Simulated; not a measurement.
# SiH2, r2SCAN: a self-consistent calculation at fixed positions

Program: an electronic-structure code (development build), plane waves with its own PAW datasets. The system is an isolated atom, molecule or cluster in a periodic box.

## Input

Lengths are in Å, energies in eV and positions fractional. Keys for the starting density, mixing and convergence are left out.

```yaml
crystal:
  lattice:
    - [8.62804, 0.0, 0.0]
    - [0.0, 8.777031, 0.0]
    - [0.0, 0.0, 10.533827]
  atoms:
    - { symbol: Si, position: [0.526012465, 0.454044345, 0.514893719], spin: 2.0 }
    - { symbol: H, position: [0.507267547, 0.545955655, 0.395454409], spin: 0.0 }
    - { symbol: H, position: [0.473987535, 0.533799675, 0.604545591], spin: 0.0 }
kpoints:
  mp_grid: { grid: [1, 1, 1], shift: [0.0, 0.0, 0.0] }
magnetization:
  spin_polarized: true
scf:
  occupations: { method: fermi_dirac }
hamiltonian:
  pseudopotentials: { kind: paw }
  xc: r2scan
basis:
  ecutwfc: 500
```

## Result

- Free energy: -667.2782 eV per cell, -222.4261 eV per atom (its zero depends on the PAW datasets)
- Energy extrapolated to zero smearing: -667.2782 eV per cell
- Valence electrons: 6
- k-points at the start of the run: 1
- Spin: collinear, with every site's spin moment under 0.01 μB

Electrons near each atom are the smooth valence density's integral over a sphere (radii in Å: Si 1.40, H 0.66). The spheres may overlap, only waves up to 11 Å⁻¹ are summed, and the values aren't ionic charges.

| Atom | Electrons |
|---|---|
| Si 1 | 3.52 |
| H 2 | 0.72 |
| H 3 | 0.88 |

Long-wave Fourier components of the smooth valence density, as its integral over the cell times exp(-iG·r), in electrons:

| h k l | d, Å | Re | Im |
|---|---|---|---|
| 0 0 1 | 10.534 | -5.10 | 0.31 |
| 0 1 0 | 8.777 | -5.04 | -0.55 |
| 1 0 0 | 8.628 | -5.29 | 0.48 |
| 0 1 1 | 6.743 | 4.41 | 0.30 |
| 0 1 -1 | 6.743 | 4.12 | 0.82 |
| 1 0 1 | 6.675 | 4.57 | -0.70 |
| 1 0 -1 | 6.675 | 4.40 | -0.18 |
| 1 1 0 | 6.153 | 4.76 | 0.04 |
| 1 -1 0 | 6.153 | 4.21 | -0.74 |
| 1 1 1 | 5.313 | -4.23 | 0.20 |
| 1 1 -1 | 5.313 | -3.82 | -0.35 |
| 1 -1 1 | 5.313 | -3.51 | 0.91 |
| 1 -1 -1 | 5.313 | -3.57 | 0.57 |
| 0 0 2 | 5.267 | 2.97 | -0.47 |

This state isn't known to be the ground state.
